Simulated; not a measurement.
# Rh2Sb4, HSE06: a self-consistent calculation at fixed positions

Program: an electronic-structure code (development build), plane waves with its own PAW datasets. The cell is a known structure type with other elements put in, then strained and with its atoms displaced. It was generated, and needn't be a real material.

## Input

Lengths are in Å, energies in eV and positions fractional. Keys for the starting density, mixing and convergence are left out.

```yaml
crystal:
  lattice:
    - [-3.291447, 3.308221, 2.912285]
    - [3.302414, -3.308581, 2.925157]
    - [3.272032, 3.289166, -2.912694]
  atoms:
    - { symbol: Rh, position: [0.302344, 0.288472, 0.008285] }
    - { symbol: Rh, position: [0.737872, 0.754942, 0.018745] }
    - { symbol: Sb, position: [0.67688, 0.175521, 0.813587] }
    - { symbol: Sb, position: [0.13959, 0.335816, 0.494398] }
    - { symbol: Sb, position: [0.341013, 0.799354, 0.178239] }
    - { symbol: Sb, position: [0.842979, 0.641106, 0.501784] }
kpoints:
  mp_grid: { grid: [3, 3, 2], shift: [0, 0, 0] }
magnetization:
  spin_polarized: false
scf:
  occupations: { method: methfessel_paxton, width: 0.0684 }
hamiltonian:
  pseudopotentials: { kind: paw }
  xc: hse06
basis:
  ecutwfc: 420
```

## Result

The hybrid ran on the mesh above. Its free energy and density were then corrected to a 4×4×4 mesh, by adding the change that a PBE run showed between the two meshes.

- Free energy: -38765.2468 eV per cell, -6460.8745 eV per atom (its zero depends on the PAW datasets)
- Valence electrons: 94
- k-points at the start of the run: 10
- Spin: not polarised

Electrons near each atom are the smooth valence density's integral over a sphere (radii in Å: Rh 1.40, Sb 1.40). The spheres may overlap, only waves up to 11 Å⁻¹ are summed, and the values aren't ionic charges.

| Atom | Electrons |
|---|---|
| Rh 1 | 16.38 |
| Rh 2 | 16.34 |
| Sb 3 | 13.02 |
| Sb 4 | 13.05 |
| Sb 5 | 13.10 |
| Sb 6 | 13.05 |

Long-wave Fourier components of the smooth valence density, as its integral over the cell times exp(-iG·r), in electrons:

| h k l | d, Å | Re | Im |
|---|---|---|---|
| 1 -1 0 | 4.671 | 12.2 | 3.28 |
| 0 0 1 | 4.643 | 14.1 | -2.41 |
| 0 1 0 | 4.373 | -7.23 | 0.14 |
| 0 1 -1 | 4.372 | -5.86 | 0.19 |
| 1 0 0 | 4.372 | -3.13 | 2.05 |
| 1 0 -1 | 4.357 | -6.12 | -1.38 |
| 1 -1 1 | 3.299 | 11.9 | -1.08 |
| 1 -1 -1 | 3.287 | 6.64 | 4.00 |
| 1 1 -1 | 2.919 | 14.4 | 5.47 |
| 1 -2 1 | 2.639 | 26.1 | -3.48 |
| 1 -2 0 | 2.636 | -19.2 | 2.19 |
| 2 -1 0 | 2.635 | 18.6 | -0.62 |
| 2 -1 -1 | 2.629 | -28.7 | 1.44 |
| 1 0 1 | 2.628 | -28.5 | 0.53 |

This state isn't known to be the ground state.
